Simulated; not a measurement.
# Hg2Fe4I4S2, a composed functional: a self-consistent calculation at fixed positions

Program: an electronic-structure code (development build), plane waves with its own PAW datasets. The cell is a known structure type with other elements put in, at an estimated volume. It was generated, and needn't be a real material.

## Input

Lengths are in Å, energies in eV and positions fractional. Keys for the starting density, mixing and convergence are left out.

```yaml
crystal:
  lattice:
    - [0.0, 7.12753816, 0.0]
    - [6.60467019, -3.56376908, 0.0]
    - [0.0, 0.0, -6.77750279]
  atoms:
    - { symbol: Hg, position: [0.016, 0.0, 0.082] }
    - { symbol: Hg, position: [0.984, 0.0, 0.582] }
    - { symbol: Fe, position: [0.4968, 0.6722, 0.2339] }
    - { symbol: Fe, position: [0.5032, 0.3278, 0.7339] }
    - { symbol: Fe, position: [0.8246, 0.3278, 0.2339] }
    - { symbol: Fe, position: [0.1754, 0.6722, 0.7339] }
    - { symbol: I, position: [0.4365, 0.3048, 0.323] }
    - { symbol: I, position: [0.5635, 0.6952, 0.823] }
    - { symbol: I, position: [0.1317, 0.6952, 0.323] }
    - { symbol: I, position: [0.8683, 0.3048, 0.823] }
    - { symbol: S, position: [0.774, 0.0, 0.33] }
    - { symbol: S, position: [0.226, 0.0, 0.83] }
kpoints:
  mp_grid: { grid: [3, 3, 3], shift: [0.0, 0.0, 0.0] }
magnetization:
  spin_polarized: false
scf:
  occupations: { method: gaussian, width: 0.0128 }
  lower_state_search: "off"
hamiltonian:
  pseudopotentials: { kind: paw }
  xc: { exchange: pbe, correlation: pbe }
basis:
  ecutwfc: 420
```

## Result

- Free energy: -77395.8504 eV per cell, -6449.6542 eV per atom (its zero depends on the PAW datasets)
- Energy extrapolated to zero smearing: -77395.8493 eV per cell
- Valence electrons: 184
- k-points at the start of the run: 8
- Spin: not polarised

Electrons near each atom are the smooth valence density's integral over a sphere (radii in Å: Hg 1.40, Fe 1.40, I 1.40, S 1.32). The spheres may overlap, only waves up to 11 Å⁻¹ are summed, and the values aren't ionic charges.

| Atom | Electrons |
|---|---|
| Hg 1 | 18.74 |
| Hg 2 | 18.74 |
| Fe 3 | 15.29 |
| Fe 4 | 15.29 |
| Fe 5 | 15.29 |
| Fe 6 | 15.29 |
| I 7 | 15.08 |
| I 8 | 15.08 |
| I 9 | 15.08 |
| I 10 | 15.08 |
| S 11 | 5.52 |
| S 12 | 5.52 |

Long-wave Fourier components of the smooth valence density, as its integral over the cell times exp(-iG·r), in electrons:

| h k l | d, Å | Re | Im |
|---|---|---|---|
| 0 1 0 | 6.605 | -2.17 | 0.00 |
| 1 0 0 | 6.273 | 13.3 | 0.00 |
| 1 -1 0 | 6.273 | 13.3 | 0.00 |
| 1 0 1 | 4.604 | 2.66 | 8.82 |
| 1 0 -1 | 4.604 | -2.66 | 8.82 |
| 1 -1 1 | 4.604 | 2.66 | 8.82 |
| 1 -1 -1 | 4.604 | -2.66 | 8.82 |
| 1 1 0 | 3.746 | 66.7 | 0.00 |
| 1 -2 0 | 3.746 | 66.7 | 0.00 |
| 2 -1 0 | 3.564 | -42.0 | 0.00 |
| 0 0 2 | 3.389 | -64.0 | 7.23 |
| 0 2 0 | 3.302 | -27.6 | 0.00 |
| 1 1 1 | 3.279 | 0.06 | -27.3 |
| 1 1 -1 | 3.279 | -0.06 | -27.3 |

This state isn't known to be the ground state.
